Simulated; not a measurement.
# BiAgAs2Cl6, PBE: a self-consistent calculation at fixed positions

Program: an electronic-structure code (development build), plane waves with its own PAW datasets. The cell is a known structure type with other elements put in, at an estimated volume. It was generated, and needn't be a real material.

## Input

Lengths are in Å, energies in eV and positions fractional. Keys for the starting density, mixing and convergence are left out.

```yaml
crystal:
  lattice:
    - [0.0, 5.000775, 5.000775]
    - [5.000775, 0.0, 5.000775]
    - [5.000775, 5.000775, 0.0]
  atoms:
    - { symbol: Bi, position: [0.0, 0.0, 0.0] }
    - { symbol: Ag, position: [0.5, 0.5, 0.5] }
    - { symbol: As, position: [0.75, 0.75, 0.75] }
    - { symbol: As, position: [0.25, 0.25, 0.25] }
    - { symbol: Cl, position: [0.7522, 0.7522, 0.2478] }
    - { symbol: Cl, position: [0.2478, 0.2478, 0.7522] }
    - { symbol: Cl, position: [0.2478, 0.7522, 0.7522] }
    - { symbol: Cl, position: [0.7522, 0.2478, 0.2478] }
    - { symbol: Cl, position: [0.7522, 0.2478, 0.7522] }
    - { symbol: Cl, position: [0.2478, 0.7522, 0.2478] }
kpoints:
  mp_grid: { grid: [3, 3, 3], shift: [0.0, 0.0, 0.0] }
magnetization:
  spin_polarized: false
scf:
  occupations: { method: gaussian, width: 0.0605 }
  lower_state_search: "off"
hamiltonian:
  pseudopotentials: { kind: paw }
  xc: pbe
basis:
  ecutwfc: 420
```

## Result

- Free energy: -36173.8608 eV per cell, -3617.3861 eV per atom (its zero depends on the PAW datasets)
- Energy extrapolated to zero smearing: -36173.8421 eV per cell
- Valence electrons: 106
- k-points at the start of the run: 4
- Spin: not polarised

Electrons near each atom are the smooth valence density's integral over a sphere (radii in Å: Bi 1.40, Ag 1.40, As 1.40, Cl 1.28). The spheres may overlap, only waves up to 11 Å⁻¹ are summed, and the values aren't ionic charges.

| Atom | Electrons |
|---|---|
| Bi 1 | 12.96 |
| Ag 2 | 18.10 |
| As 3 | 13.32 |
| As 4 | 13.32 |
| Cl 5 | 6.24 |
| Cl 6 | 6.24 |
| Cl 7 | 6.24 |
| Cl 8 | 6.24 |
| Cl 9 | 6.24 |
| Cl 10 | 6.24 |

Long-wave Fourier components of the smooth valence density, as its integral over the cell times exp(-iG·r), in electrons:

| h k l | d, Å | Re | Im |
|---|---|---|---|
| 0 0 1 | 5.774 | -4.16 | 0.00 |
| 0 1 0 | 5.774 | -4.16 | 0.00 |
| 1 0 0 | 5.774 | -4.16 | 0.00 |
| 1 1 1 | 5.774 | -4.16 | 0.00 |
| 0 1 1 | 5.001 | 13.2 | 0.00 |
| 1 0 1 | 5.001 | 13.2 | 0.00 |
| 1 1 0 | 5.001 | 13.2 | 0.00 |
| 0 1 -1 | 3.536 | 36.2 | 0.00 |
| 1 0 -1 | 3.536 | 36.2 | 0.00 |
| 1 1 2 | 3.536 | 36.2 | 0.00 |
| 1 2 1 | 3.536 | 36.2 | 0.00 |
| 1 -1 0 | 3.536 | 36.2 | 0.00 |
| 2 1 1 | 3.536 | 36.2 | 0.00 |
| 0 1 2 | 3.016 | -4.91 | 0.00 |

This state isn't known to be the ground state.
